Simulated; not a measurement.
# B6Th, PBE: a self-consistent calculation at fixed positions

Program: an electronic-structure code (development build), plane waves with its own PAW datasets. The cell is strained, with displaced atoms. It was generated, and needn't be a real material.

## Input

Lengths are in Å, energies in eV and positions fractional. Keys for the starting density, mixing and convergence are left out.

```yaml
crystal:
  lattice:
    - [4.123171, -0.00715, -0.062728]
    - [-0.00715, 4.135308, -0.183747]
    - [-0.062728, -0.183747, 4.262668]
  atoms:
    - { symbol: B, position: [0.199321, 0.492301, 0.504095] }
    - { symbol: B, position: [0.515182, 0.197672, 0.492328] }
    - { symbol: B, position: [0.800025, 0.507212, 0.497936] }
    - { symbol: B, position: [0.500901, 0.795772, 0.499305] }
    - { symbol: B, position: [0.499397, 0.482368, 0.187923] }
    - { symbol: B, position: [0.503027, 0.505377, 0.811564] }
    - { symbol: Th, position: [0.990703, 0.00231, 0.998502] }
kpoints:
  mp_grid: { grid: [5, 5, 4], shift: [0.0, 0.0, 0.0] }
magnetization:
  spin_polarized: false
scf:
  occupations: { method: fermi_dirac }
  lower_state_search: "off"
hamiltonian:
  pseudopotentials: { kind: paw }
  xc: pbe
basis:
  ecutwfc: 420
```

## Result

- Free energy: -14172.1732 eV per cell, -2024.5962 eV per atom (its zero depends on the PAW datasets)
- Energy extrapolated to zero smearing: -14172.1429 eV per cell
- Valence electrons: 30
- k-points at the start of the run: 51
- Spin: not polarised

Electrons near each atom are the smooth valence density's integral over a sphere (radii in Å: B 1.15, Th 1.40). The spheres may overlap, only waves up to 11 Å⁻¹ are summed, and the values aren't ionic charges.

| Atom | Electrons |
|---|---|
| B 1 | 3.51 |
| B 2 | 3.53 |
| B 3 | 3.61 |
| B 4 | 3.54 |
| B 5 | 3.50 |
| B 6 | 3.48 |
| Th 7 | 8.52 |

Long-wave Fourier components of the smooth valence density, as its integral over the cell times exp(-iG·r), in electrons:

| h k l | d, Å | Re | Im |
|---|---|---|---|
| 0 0 1 | 4.249 | -0.19 | -0.02 |
| 0 1 0 | 4.123 | -0.53 | -0.23 |
| 1 0 0 | 4.122 | -0.53 | 0.62 |
| 0 1 -1 | 3.098 | 5.29 | -0.11 |
| 1 0 -1 | 3.004 | 4.61 | -0.04 |
| 1 -1 0 | 2.923 | 4.57 | 0.21 |
| 1 0 1 | 2.915 | 4.35 | 0.19 |
| 1 1 0 | 2.907 | 4.49 | 0.26 |
| 0 1 1 | 2.838 | 3.86 | -0.13 |
| 1 1 -1 | 2.498 | 4.48 | 0.10 |
| 1 -1 1 | 2.455 | 4.21 | 0.14 |
| 1 -1 -1 | 2.364 | 4.08 | 0.04 |
| 1 1 1 | 2.312 | 3.75 | 0.13 |
| 0 0 2 | 2.124 | 3.25 | 0.08 |

This state isn't known to be the ground state.
